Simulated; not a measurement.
# HgNi2, a composed functional: a self-consistent calculation at fixed positions

Program: an electronic-structure code (development build), plane waves with its own PAW datasets. The cell is a known structure type with other elements put in, at an estimated volume. It was generated, and needn't be a real material.

## Input

Lengths are in Å, energies in eV and positions fractional. Keys for the starting density, mixing and convergence are left out.

```yaml
crystal:
  lattice:
    - [0.0, 3.079638, 3.079638]
    - [3.079638, 0.0, 3.079638]
    - [3.079638, 3.079638, 0.0]
  atoms:
    - { symbol: Hg, position: [0.0, 0.0, 0.0] }
    - { symbol: Ni, position: [0.25, 0.25, 0.25] }
    - { symbol: Ni, position: [0.75, 0.75, 0.75] }
kpoints:
  mp_grid: { grid: [3, 3, 3], shift: [0, 0, 0] }
magnetization:
  spin_polarized: false
scf:
  occupations: { method: gaussian, width: 0.0647 }
hamiltonian:
  pseudopotentials: { kind: paw }
  xc:
    exchange: pbe
    correlation: pbe
    exx: [{ coeff: 0.241, omega: 0.877 }, { coeff: 0.122 }]
basis:
  ecutwfc: 420
```

## Result

The hybrid ran on the mesh above. Its free energy and density were then corrected to a 5×5×5 mesh, by adding the change that a PBE run showed between the two meshes.

- Free energy: -25488.3900 eV per cell, -8496.1300 eV per atom (its zero depends on the PAW datasets)
- Valence electrons: 56
- k-points at the start of the run: 4
- Spin: not polarised

Electrons near each atom are the smooth valence density's integral over a sphere (radii in Å: Hg 1.40, Ni 1.38). The spheres may overlap, only waves up to 11 Å⁻¹ are summed, and the values aren't ionic charges.

| Atom | Electrons |
|---|---|
| Hg 1 | 18.62 |
| Ni 2 | 17.37 |
| Ni 3 | 17.37 |

Long-wave Fourier components of the smooth valence density, as its integral over the cell times exp(-iG·r), in electrons:

| h k l | d, Å | Re | Im |
|---|---|---|---|
| 0 0 1 | 3.556 | 14.1 | 0.00 |
| 0 1 0 | 3.556 | 14.1 | 0.00 |
| 1 0 0 | 3.556 | 14.1 | 0.00 |
| 1 1 1 | 3.556 | 14.1 | 0.00 |
| 0 1 1 | 3.080 | -14.9 | 0.00 |
| 1 0 1 | 3.080 | -14.9 | 0.00 |
| 1 1 0 | 3.080 | -14.9 | 0.00 |
| 0 1 -1 | 2.178 | 31.4 | 0.00 |
| 1 0 -1 | 2.178 | 31.4 | 0.00 |
| 1 1 2 | 2.178 | 31.4 | 0.00 |
| 1 2 1 | 2.178 | 31.4 | 0.00 |
| 1 -1 0 | 2.178 | 31.4 | 0.00 |
| 2 1 1 | 2.178 | 31.4 | 0.00 |
| 0 1 2 | 1.857 | 6.79 | 0.00 |

This state isn't known to be the ground state.
